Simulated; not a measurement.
# BCoYb2, r2SCAN: a self-consistent calculation at fixed positions

Program: an electronic-structure code (development build), plane waves with its own PAW datasets. The system is an isolated atom, molecule or cluster in a periodic box.

## Input

Lengths are in Å, energies in eV and positions fractional. Keys for the starting density, mixing and convergence are left out.

```yaml
crystal:
  lattice:
    - [13.925322, 0.0, 0.0]
    - [0.0, 13.925322, 0.0]
    - [0.0, 0.0, 13.925322]
  atoms:
    - { symbol: B, position: [0.5, 0.5, 0.5] }
    - { symbol: Co, position: [0.589565667, 0.448289198, 0.608499189], spin: 3 }
    - { symbol: Yb, position: [0.679113425, 0.603390585, 0.5], spin: 1 }
    - { symbol: Yb, position: [0.679113425, 0.603390585, 0.716998378], spin: 1 }
kpoints:
  mp_grid: { grid: [1, 1, 1], shift: [0.0, 0.0, 0.0] }
magnetization:
  spin_polarized: true
scf:
  occupations: { method: fermi_dirac, width: 0.0164 }
hamiltonian:
  pseudopotentials: { kind: paw }
  xc: r2scan
basis:
  ecutwfc: 500
```

## Result

- Free energy: -32890.0271 eV per cell, -8222.5068 eV per atom (its zero depends on the PAW datasets)
- Energy extrapolated to zero smearing: -32890.0271 eV per cell
- Valence electrons: 68
- k-points at the start of the run: 1
- Spin: collinear
- Total spin moment of the cell: about 0.0 μB

Electrons near each atom are the smooth valence density's integral over a sphere (radii in Å: B 1.15, Co 1.39, Yb 1.40). The spheres may overlap, only waves up to 11 Å⁻¹ are summed, and the values aren't ionic charges. The spin moments are the program's own, from other spheres that don't overlap.

| Atom | Electrons | Spin moment, μB |
|---|---|---|
| B 1 | 2.17 | -0.53 |
| Co 2 | 16.19 | 1.79 |
| Yb 3 | 22.03 | -0.06 |
| Yb 4 | 22.03 | -0.07 |

Long-wave Fourier components of the smooth valence density, as its integral over the cell times exp(-iG·r), in electrons:

| h k l | d, Å | Re | Im |
|---|---|---|---|
| 0 0 1 | 13.925 | -44.3 | 33.4 |
| 0 1 0 | 13.925 | -56.1 | 22.7 |
| 1 0 0 | 13.925 | -37.4 | 50.9 |
| 0 1 1 | 9.847 | 26.8 | -40.2 |
| 0 1 -1 | 9.847 | 47.3 | 15.1 |
| 1 0 1 | 9.847 | -0.08 | -50.0 |
| 1 0 -1 | 9.847 | 51.4 | -13.3 |
| 1 1 0 | 9.847 | 9.90 | -48.4 |
| 1 -1 0 | 9.847 | 53.9 | -33.6 |
| 1 1 1 | 8.040 | 14.1 | 34.8 |
| 1 1 -1 | 8.040 | -33.5 | 23.9 |
| 1 -1 1 | 8.040 | -16.8 | 48.0 |
| 1 -1 -1 | 8.040 | -52.7 | -3.81 |
| 0 0 2 | 6.963 | 7.93 | -24.8 |

This state isn't known to be the ground state.
